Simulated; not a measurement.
# NdRu2Ge2, PBE: a self-consistent calculation at fixed positions

Program: an electronic-structure code (development build), plane waves with its own PAW datasets. The cell is a known structure type with other elements put in, then strained and with its atoms displaced. It was generated, and needn't be a real material.

## Input

Lengths are in Å, energies in eV and positions fractional. Keys for the starting density, mixing and convergence are left out.

```yaml
crystal:
  lattice:
    - [0.006202, 4.154143, -0.002486]
    - [4.517825, 0.006202, 0.007046]
    - [2.253799, 2.08307, -5.083007]
  atoms:
    - { symbol: Nd, position: [0.998152, 0.038964, 0.007607] }
    - { symbol: Ru, position: [0.734038, 0.229722, 0.526433] }
    - { symbol: Ru, position: [0.216205, 0.733509, 0.543725] }
    - { symbol: Ge, position: [0.416718, 0.341205, 0.18498] }
    - { symbol: Ge, position: [0.618298, 0.662381, 0.735335] }
kpoints:
  mp_grid: { grid: [5, 4, 4], shift: [0.0, 0.0, 0.5] }
magnetization:
  spin_polarized: false
scf:
  occupations: { method: fermi_dirac }
  lower_state_search: "off"
hamiltonian:
  pseudopotentials: { kind: paw }
  xc: pbe
basis:
  ecutwfc: 420
```

## Result

- Free energy: -27677.7852 eV per cell, -5535.5570 eV per atom (its zero depends on the PAW datasets)
- Energy extrapolated to zero smearing: -27677.4872 eV per cell
- Valence electrons: 74
- k-points at the start of the run: 40
- Spin: not polarised

Electrons near each atom are the smooth valence density's integral over a sphere (radii in Å: Nd 1.40, Ru 1.40, Ge 1.40). The spheres may overlap, only waves up to 11 Å⁻¹ are summed, and the values aren't ionic charges.

| Atom | Electrons |
|---|---|
| Nd 1 | 11.52 |
| Ru 2 | 15.07 |
| Ru 3 | 15.23 |
| Ge 4 | 13.14 |
| Ge 5 | 13.76 |

Long-wave Fourier components of the smooth valence density, as the integral over the cell of the density times exp(-iG·r), in electrons:

| h k l | d, Å | Re | Im |
|---|---|---|---|
| 0 0 1 | 5.085 | -11.9 | 6.29 |
| 0 1 0 | 4.134 | -2.94 | -2.07 |
| 0 1 1 | 4.124 | -13.1 | -7.37 |
| 1 0 1 | 3.847 | -6.93 | -2.45 |
| 1 0 0 | 3.844 | -7.72 | 2.21 |
| 1 1 1 | 3.062 | 5.62 | -0.45 |
| 1 -1 0 | 3.054 | 4.91 | -0.87 |
| 0 1 -1 | 2.716 | 19.5 | -4.46 |
| 0 1 2 | 2.708 | 11.2 | -0.54 |
| 1 0 2 | 2.628 | 14.1 | 3.74 |
| 1 0 -1 | 2.625 | 11.2 | -3.23 |
| 1 1 0 | 2.625 | 20.1 | 3.44 |
| 1 1 2 | 2.622 | 27.8 | -2.04 |
| 1 -1 1 | 2.621 | 18.0 | -2.48 |

This state isn't known to be the ground state. Spin polarisation was switched off, and a magnetic state may lie much lower.
